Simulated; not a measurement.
# Mg2H4, r2SCAN: a self-consistent calculation at fixed positions

Program: an electronic-structure code (development build), plane waves with its own PAW datasets. The cell matches entry 2310000 of the Crystallography Open Database, at 0.987 times its volume per atom.

## Input

Lengths are in Å, energies in eV and positions fractional. Keys for the starting density, mixing and convergence are left out.

```yaml
crystal:
  lattice:
    - [4.542611, 0.0, 0.0]
    - [0.0, 4.542611, 0.0]
    - [0.0, 0.0, 3.007794]
  atoms:
    - { symbol: Mg, position: [0.0, 0.0, 0.0] }
    - { symbol: Mg, position: [0.5, 0.5, 0.5] }
    - { symbol: H, position: [0.3051, 0.3051, 0.0] }
    - { symbol: H, position: [0.1949, 0.8051, 0.5] }
    - { symbol: H, position: [0.6949, 0.6949, 0.0] }
    - { symbol: H, position: [0.8051, 0.1949, 0.5] }
kpoints:
  mp_grid: { grid: [4, 4, 6], shift: [0.5, 0.5, 0.0] }
magnetization:
  spin_polarized: false
scf:
  occupations: { method: fermi_dirac }
  lower_state_search: "off"
hamiltonian:
  pseudopotentials: { kind: paw }
  xc: r2scan
total_charge: 1
basis:
  ecutwfc: 500
```

## Result

- Free energy: -3919.3336 eV per cell, -653.2223 eV per atom (its zero depends on the PAW datasets)
- Energy extrapolated to zero smearing: -3919.2834 eV per cell
- Valence electrons: 23
- k-points at the start of the run: 12
- Spin: not polarised

Electrons near each atom are the smooth valence density's integral over a sphere (radii in Å: Mg 1.40, H 0.66). The spheres may overlap, only waves up to 11 Å⁻¹ are summed, and the values aren't ionic charges.

| Atom | Electrons |
|---|---|
| Mg 1 | 8.88 |
| Mg 2 | 8.88 |
| H 3 | 0.63 |
| H 4 | 0.63 |
| H 5 | 0.63 |
| H 6 | 0.63 |

Long-wave Fourier components of the smooth valence density, as its integral over the cell times exp(-iG·r), in electrons:

| h k l | d, Å | Re | Im |
|---|---|---|---|
| 1 1 0 | 3.212 | 14.8 | 0.00 |
| 1 -1 0 | 3.212 | 14.8 | 0.00 |
| 0 1 1 | 2.508 | 12.2 | 0.00 |
| 0 1 -1 | 2.508 | 12.2 | 0.00 |
| 1 0 1 | 2.508 | 12.2 | 0.00 |
| 1 0 -1 | 2.508 | 12.2 | 0.00 |
| 0 2 0 | 2.271 | 10.8 | 0.00 |
| 2 0 0 | 2.271 | 10.8 | 0.00 |
| 1 1 1 | 2.196 | -1.89 | 0.00 |
| 1 1 -1 | 2.196 | -1.89 | 0.00 |
| 1 -1 1 | 2.196 | 1.89 | 0.00 |
| 1 -1 -1 | 2.196 | 1.89 | 0.00 |
| 1 2 0 | 2.031 | 1.13 | 0.00 |
| 1 -2 0 | 2.031 | -1.13 | 0.00 |

This state isn't known to be the ground state.
